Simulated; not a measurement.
# DyS2Rb, PBE with spin-orbit coupling: a self-consistent calculation at fixed positions

Program: an electronic-structure code (development build), plane waves with its own PAW datasets. The cell is strained, with displaced atoms. It was generated, and needn't be a real material.

## Input

Lengths are in Å, energies in eV and positions fractional. Keys for the starting density, mixing and convergence are left out.

```yaml
crystal:
  lattice:
    - [2.048823, 3.553678, -0.000434]
    - [-2.065128, 3.563091, 0.006548]
    - [-0.007683, -2.365624, 7.745005]
  atoms:
    - { symbol: Dy, position: [0.531514, 0.518694, 0.513585], spin: 5, spin_axis: [-0.00095, -0.29212, 0.95638] }
    - { symbol: S, position: [0.228769, 0.222589, 0.693099] }
    - { symbol: S, position: [0.779825, 0.784431, 0.316361] }
    - { symbol: Rb, position: [0.000152, 0.982092, 0.984137] }
kpoints:
  mp_grid: { grid: [5, 5, 3], shift: [0.0, 0.5, 0.5] }
magnetization:
  noncollinear: true
  spin_orbit: true
scf:
  occupations: { method: fermi_dirac }
hamiltonian:
  pseudopotentials: { kind: paw_fr }
  xc: pbe
basis:
  ecutwfc: 420
```

## Result

- Free energy: -15696.5028 eV per cell, -3924.1257 eV per atom (its zero depends on the PAW datasets)
- Energy extrapolated to zero smearing: -15696.4318 eV per cell
- Valence electrons: 41
- k-points at the start of the run: 75
- Spin: spinor wavefunctions
- Total spin moment of the cell: about (-3.1, -2.5, 2.9) μB

Electrons near each atom are the smooth valence density's integral over a sphere (radii in Å: Dy 1.40, S 1.32, Rb 1.40). The spheres may overlap, only waves up to 11 Å⁻¹ are summed, and the values aren't ionic charges. The spin moments are the program's own, under a smooth weight round each atom that overlaps its neighbours', so an atom can show some of a neighbour's spin and they needn't add up to the total.

| Atom | Electrons | Spin moment (x, y, z), μB |
|---|---|---|
| Dy 1 | 17.71 | -2.87, -2.29, 2.71 |
| S 2 | 5.41 | -0.03, -0.02, 0.02 |
| S 3 | 5.32 | -0.03, -0.03, 0.03 |
| Rb 4 | 7.48 | 0.00, 0.00, 0.00 |

Long-wave Fourier components of the smooth valence density, as the integral over the cell of the density times exp(-iG·r), in electrons:

| h k l | d, Å | Re | Im |
|---|---|---|---|
| 0 0 1 | 7.747 | -14.6 | 2.41 |
| 0 0 2 | 3.873 | 14.2 | -1.08 |
| 0 1 0 | 3.529 | -7.42 | 2.14 |
| 1 1 -1 | 3.517 | -8.23 | 3.24 |
| 1 0 0 | 3.513 | -7.43 | 2.67 |
| 0 1 -1 | 3.408 | 12.0 | -0.43 |
| 1 1 0 | 3.404 | 11.6 | -3.40 |
| 1 0 -1 | 3.401 | 11.9 | -2.05 |
| 0 1 1 | 3.046 | 21.2 | -1.89 |
| 1 1 -2 | 3.032 | 21.8 | -2.12 |
| 1 0 1 | 3.029 | 21.0 | -3.37 |
| 1 1 1 | 2.828 | -4.06 | 5.25 |
| 1 0 -2 | 2.826 | -5.48 | -0.32 |
| 0 1 -2 | 2.825 | -5.53 | -0.85 |

This state isn't known to be the ground state. An open f shell has many self-consistent states, and a run often ends in a higher one.
